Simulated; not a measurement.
# ReMg2, PBEsol: a self-consistent calculation at fixed positions

Program: an electronic-structure code (development build), plane waves with its own PAW datasets. The cell is a known structure type with other elements put in, at an estimated volume. It was generated, and needn't be a real material.

## Input

Lengths are in Å, energies in eV and positions fractional. Keys for the starting density, mixing and convergence are left out.

```yaml
crystal:
  lattice:
    - [0.0, 3.04309814, 3.04309814]
    - [3.04309814, 0.0, 3.04309814]
    - [3.04309814, 3.04309814, 0.0]
  atoms:
    - { symbol: Re, position: [0.0, 0.0, 0.0] }
    - { symbol: Mg, position: [0.25, 0.25, 0.25] }
    - { symbol: Mg, position: [0.75, 0.75, 0.75] }
kpoints:
  mp_grid: { grid: [5, 5, 5], shift: [0.0, 0.0, 0.0] }
magnetization:
  spin_polarized: false
scf:
  occupations: { method: fermi_dirac }
  lower_state_search: "off"
hamiltonian:
  pseudopotentials: { kind: paw }
  xc: pbesol
basis:
  ecutwfc: 420
```

## Result

- Free energy: -14557.2049 eV per cell, -4852.4016 eV per atom (its zero depends on the PAW datasets)
- Energy extrapolated to zero smearing: -14557.1333 eV per cell
- Valence electrons: 35
- k-points at the start of the run: 10
- Spin: not polarised

Electrons near each atom are the smooth valence density's integral over a sphere (radii in Å: Re 1.40, Mg 1.40). The spheres may overlap, only waves up to 11 Å⁻¹ are summed, and the values aren't ionic charges.

| Atom | Electrons |
|---|---|
| Re 1 | 13.72 |
| Mg 2 | 9.35 |
| Mg 3 | 9.35 |

Long-wave Fourier components of the smooth valence density, as its integral over the cell times exp(-iG·r), in electrons:

| h k l | d, Å | Re | Im |
|---|---|---|---|
| 0 0 1 | 3.514 | 9.56 | 0.00 |
| 0 1 0 | 3.514 | 9.56 | 0.00 |
| 1 0 0 | 3.514 | 9.56 | 0.00 |
| 1 1 1 | 3.514 | 9.56 | 0.00 |
| 0 1 1 | 3.043 | -5.90 | 0.00 |
| 1 0 1 | 3.043 | -5.90 | 0.00 |
| 1 1 0 | 3.043 | -5.90 | 0.00 |
| 0 1 -1 | 2.152 | 17.2 | 0.00 |
| 1 0 -1 | 2.152 | 17.2 | 0.00 |
| 1 1 2 | 2.152 | 17.2 | 0.00 |
| 1 2 1 | 2.152 | 17.2 | 0.00 |
| 1 -1 0 | 2.152 | 17.2 | 0.00 |
| 2 1 1 | 2.152 | 17.2 | 0.00 |
| 0 1 2 | 1.835 | 3.81 | 0.00 |

This state isn't known to be the ground state.
